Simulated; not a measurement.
# Ba2O6Ce2, r2SCAN: a self-consistent calculation at fixed positions

Program: an electronic-structure code (development build), plane waves with its own PAW datasets. The cell matches entry 1521063 of the Crystallography Open Database, at 0.969 times its volume per atom.

## Input

Lengths are in Å, energies in eV and positions fractional. Keys for the starting density, mixing and convergence are left out.

```yaml
crystal:
  lattice:
    - [6.18686641, 0.0, 0.0]
    - [3.08314057, 5.36391045, 0.0]
    - [3.08314057, 1.78400155, 5.05854563]
  atoms:
    - { symbol: Ba, position: [0.25, 0.25, 0.25] }
    - { symbol: Ba, position: [0.75, 0.75, 0.75] }
    - { symbol: O, position: [0.79914, 0.70086, 0.25] }
    - { symbol: O, position: [0.25, 0.79914, 0.70086] }
    - { symbol: O, position: [0.70086, 0.25, 0.79914] }
    - { symbol: O, position: [0.20086, 0.29914, 0.75] }
    - { symbol: O, position: [0.75, 0.20086, 0.29914] }
    - { symbol: O, position: [0.29914, 0.75, 0.20086] }
    - { symbol: Ce, position: [0.0, 0.0, 0.0] }
    - { symbol: Ce, position: [0.5, 0.5, 0.5] }
kpoints:
  mp_grid: { grid: [4, 4, 4], shift: [0.0, 0.0, 0.0] }
magnetization:
  spin_polarized: false
scf:
  occupations: { method: fermi_dirac }
  lower_state_search: standard
hamiltonian:
  pseudopotentials: { kind: paw }
  xc: r2scan
basis:
  ecutwfc: 500
```

## Result

- Free energy: -28538.2781 eV per cell, -2853.8278 eV per atom (its zero depends on the PAW datasets)
- Energy extrapolated to zero smearing: -28538.2781 eV per cell
- Valence electrons: 80
- k-points at the start of the run: 13
- Spin: not polarised

Electrons near each atom are the smooth valence density's integral over a sphere (radii in Å: Ba 1.40, O 0.95, Ce 1.40). The spheres may overlap, only waves up to 11 Å⁻¹ are summed, and the values aren't ionic charges.

| Atom | Electrons |
|---|---|
| Ba 1 | 7.33 |
| Ba 2 | 7.33 |
| O 3 | 5.71 |
| O 4 | 5.71 |
| O 5 | 5.71 |
| O 6 | 5.71 |
| O 7 | 5.71 |
| O 8 | 5.71 |
| Ce 9 | 9.67 |
| Ce 10 | 9.67 |

Long-wave Fourier components of the smooth valence density, as its integral over the cell times exp(-iG·r), in electrons:

| h k l | d, Å | Re | Im |
|---|---|---|---|
| 1 0 1 | 4.378 | 13.0 | 0.00 |
| 1 1 0 | 4.378 | 13.0 | 0.00 |
| 0 1 1 | 4.378 | 13.0 | 0.00 |
| 0 1 -1 | 3.099 | 6.63 | 0.00 |
| 1 0 -1 | 3.099 | 6.63 | 0.00 |
| 1 -1 0 | 3.099 | 6.63 | 0.00 |
| 1 1 2 | 3.093 | 8.35 | 0.00 |
| 1 2 1 | 3.093 | 8.35 | 0.00 |
| 2 1 1 | 3.093 | 8.35 | 0.00 |
| 0 2 1 | 2.641 | -9.91 | 0.00 |
| 1 2 0 | 2.641 | 9.91 | 0.00 |
| 0 1 2 | 2.641 | 9.91 | 0.00 |
| 1 0 2 | 2.641 | -9.91 | 0.00 |
| 2 0 1 | 2.641 | 9.91 | 0.00 |

This state isn't known to be the ground state.
